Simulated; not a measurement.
# As2Se2Rh2, PBE: a self-consistent calculation at fixed positions

Program: an electronic-structure code (development build), plane waves with its own PAW datasets. The cell is a known structure type with other elements put in, at an estimated volume. It was generated, and needn't be a real material.

## Input

Lengths are in Å, energies in eV and positions fractional. Keys for the starting density, mixing and convergence are left out.

```yaml
crystal:
  lattice:
    - [3.734486, 0.0, 0.0]
    - [0.0, 3.734486, 0.0]
    - [0.0, 0.0, 7.852645]
  atoms:
    - { symbol: As, position: [0.0, 0.0, 0.0] }
    - { symbol: As, position: [0.5, 0.5, 0.0] }
    - { symbol: Se, position: [0.5, 0.0, 0.6315] }
    - { symbol: Se, position: [0.0, 0.5, 0.3685] }
    - { symbol: Rh, position: [0.5, 0.0, 0.2696] }
    - { symbol: Rh, position: [0.0, 0.5, 0.7304] }
kpoints:
  mp_grid: { grid: [5, 5, 3], shift: [0.5, 0.5, 0.0] }
magnetization:
  spin_polarized: false
scf:
  occupations: { method: cold, width: 0.2345 }
  lower_state_search: "off"
hamiltonian:
  pseudopotentials: { kind: paw }
  xc: pbe
basis:
  ecutwfc: 420
```

## Result

- Free energy: -33455.8509 eV per cell, -5575.9751 eV per atom (its zero depends on the PAW datasets)
- Energy extrapolated to zero smearing: -33455.8592 eV per cell
- Valence electrons: 96
- k-points at the start of the run: 12
- Spin: not polarised

Electrons near each atom are the smooth valence density's integral over a sphere (radii in Å: As 1.40, Se 1.40, Rh 1.40). The spheres may overlap, only waves up to 11 Å⁻¹ are summed, and the values aren't ionic charges.

| Atom | Electrons |
|---|---|
| As 1 | 14.04 |
| As 2 | 14.04 |
| Se 3 | 14.83 |
| Se 4 | 14.83 |
| Rh 5 | 16.05 |
| Rh 6 | 16.05 |

Long-wave Fourier components of the smooth valence density, as the integral over the cell of the density times exp(-iG·r), in electrons:

| h k l | d, Å | Re | Im |
|---|---|---|---|
| 0 0 1 | 7.853 | 3.73 | 0.00 |
| 0 0 2 | 3.926 | -3.79 | 0.00 |
| 0 1 1 | 3.373 | 0.00 | -6.18 |
| 0 1 -1 | 3.373 | 0.00 | 6.18 |
| 1 0 1 | 3.373 | 0.00 | 6.18 |
| 1 0 -1 | 3.373 | 0.00 | -6.18 |
| 0 1 2 | 2.706 | 0.00 | -15.4 |
| 0 1 -2 | 2.706 | 0.00 | 15.4 |
| 1 0 2 | 2.706 | 0.00 | 15.4 |
| 1 0 -2 | 2.706 | 0.00 | -15.4 |
| 1 1 0 | 2.641 | -20.5 | 0.00 |
| 1 -1 0 | 2.641 | -20.5 | 0.00 |
| 0 0 3 | 2.618 | 40.3 | 0.00 |
| 1 1 1 | 2.503 | 32.6 | 0.00 |

This state isn't known to be the ground state.
